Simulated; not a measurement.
# Ge2Fe4O8, PBE +U: a self-consistent calculation at fixed positions

Program: an electronic-structure code (development build), plane waves with its own PAW datasets. The cell matches entry 9009520 of the Crystallography Open Database, at 1.027 times its volume per atom.

## Input

Lengths are in Å, energies in eV and positions fractional. Keys for the starting density, mixing and convergence are left out.

```yaml
crystal:
  lattice:
    - [0.0, 4.24405017, 4.24405017]
    - [4.24405017, 0.0, 4.24405017]
    - [4.24405017, 4.24405017, 0.0]
  atoms:
    - { symbol: Ge, position: [0.125, 0.125, 0.125] }
    - { symbol: Ge, position: [0.875, 0.875, 0.875] }
    - { symbol: Fe, position: [0.5, 0.5, 0.5], spin: 4.0 }
    - { symbol: Fe, position: [0.0, 0.5, 0.5], spin: -4.0 }
    - { symbol: Fe, position: [0.5, 0.5, 0.0], spin: 4.0 }
    - { symbol: Fe, position: [0.5, 0.0, 0.5], spin: -4.0 }
    - { symbol: O, position: [0.2466, 0.2466, 0.2466] }
    - { symbol: O, position: [0.2398, 0.7534, 0.7534] }
    - { symbol: O, position: [0.2466, 0.2466, 0.7602] }
    - { symbol: O, position: [0.7534, 0.2398, 0.7534] }
    - { symbol: O, position: [0.7602, 0.2466, 0.2466] }
    - { symbol: O, position: [0.7534, 0.7534, 0.7534] }
    - { symbol: O, position: [0.2466, 0.7602, 0.2466] }
    - { symbol: O, position: [0.7534, 0.7534, 0.2398] }
kpoints:
  mp_grid: { grid: [4, 4, 4], shift: [0.0, 0.0, 0.0] }
magnetization:
  spin_polarized: true
scf:
  occupations: { method: fermi_dirac }
hamiltonian:
  pseudopotentials: { kind: paw }
  xc: pbe
  hubbard:
    projectors: all-electron-ortho-atomic
    sites: [{ species: Fe, l: d, u_eff: 5.69 }]
basis:
  ecutwfc: 420
```

## Result

- Free energy: -31044.0081 eV per cell, -2217.4291 eV per atom (its zero depends on the PAW datasets)
- Energy extrapolated to zero smearing: -31044.0081 eV per cell
- Valence electrons: 140
- k-points at the start of the run: 18
- Spin: collinear
- Total spin moment of the cell: about 0.0 μB

Electrons near each atom are the smooth valence density's integral over a sphere (radii in Å: Ge 1.40, Fe 1.40, O 0.95). The spheres may overlap, only waves up to 11 Å⁻¹ are summed, and the values aren't ionic charges. The spin moments are the program's own, from other spheres that don't overlap.

| Atom | Electrons | Spin moment, μB |
|---|---|---|
| Ge 1 | 14.64 | 0.00 |
| Ge 2 | 14.64 | 0.00 |
| Fe 3 | 15.32 | 3.49 |
| Fe 4 | 15.32 | -3.49 |
| Fe 5 | 15.32 | 3.49 |
| Fe 6 | 15.32 | -3.49 |
| O 7 | 5.75 | -0.03 |
| O 8 | 5.75 | 0.03 |
| O 9 | 5.75 | -0.03 |
| O 10 | 5.75 | 0.03 |
| O 11 | 5.75 | 0.03 |
| O 12 | 5.75 | -0.03 |
| O 13 | 5.75 | 0.03 |
| O 14 | 5.75 | -0.03 |

Long-wave Fourier components of the smooth valence density, as its integral over the cell times exp(-iG·r), in electrons:

| h k l | d, Å | Re | Im |
|---|---|---|---|
| 0 0 1 | 4.901 | -9.55 | 0.00 |
| 0 1 0 | 4.901 | -9.55 | 0.00 |
| 1 0 0 | 4.901 | -9.55 | 0.00 |
| 1 1 1 | 4.901 | 9.55 | 0.00 |
| 0 1 -1 | 3.001 | 19.1 | 0.00 |
| 1 0 -1 | 3.001 | 19.1 | 0.00 |
| 1 1 2 | 3.001 | -19.1 | 0.00 |
| 1 -1 0 | 3.001 | 19.1 | 0.00 |
| 1 2 1 | 3.001 | -19.1 | 0.00 |
| 2 1 1 | 3.001 | -19.1 | 0.00 |
| 0 1 2 | 2.559 | -33.1 | 0.00 |
| 0 2 1 | 2.559 | -33.1 | 0.00 |
| 1 0 2 | 2.559 | -33.1 | 0.00 |
| 1 1 -1 | 2.559 | 33.1 | 0.00 |

This state isn't known to be the ground state.
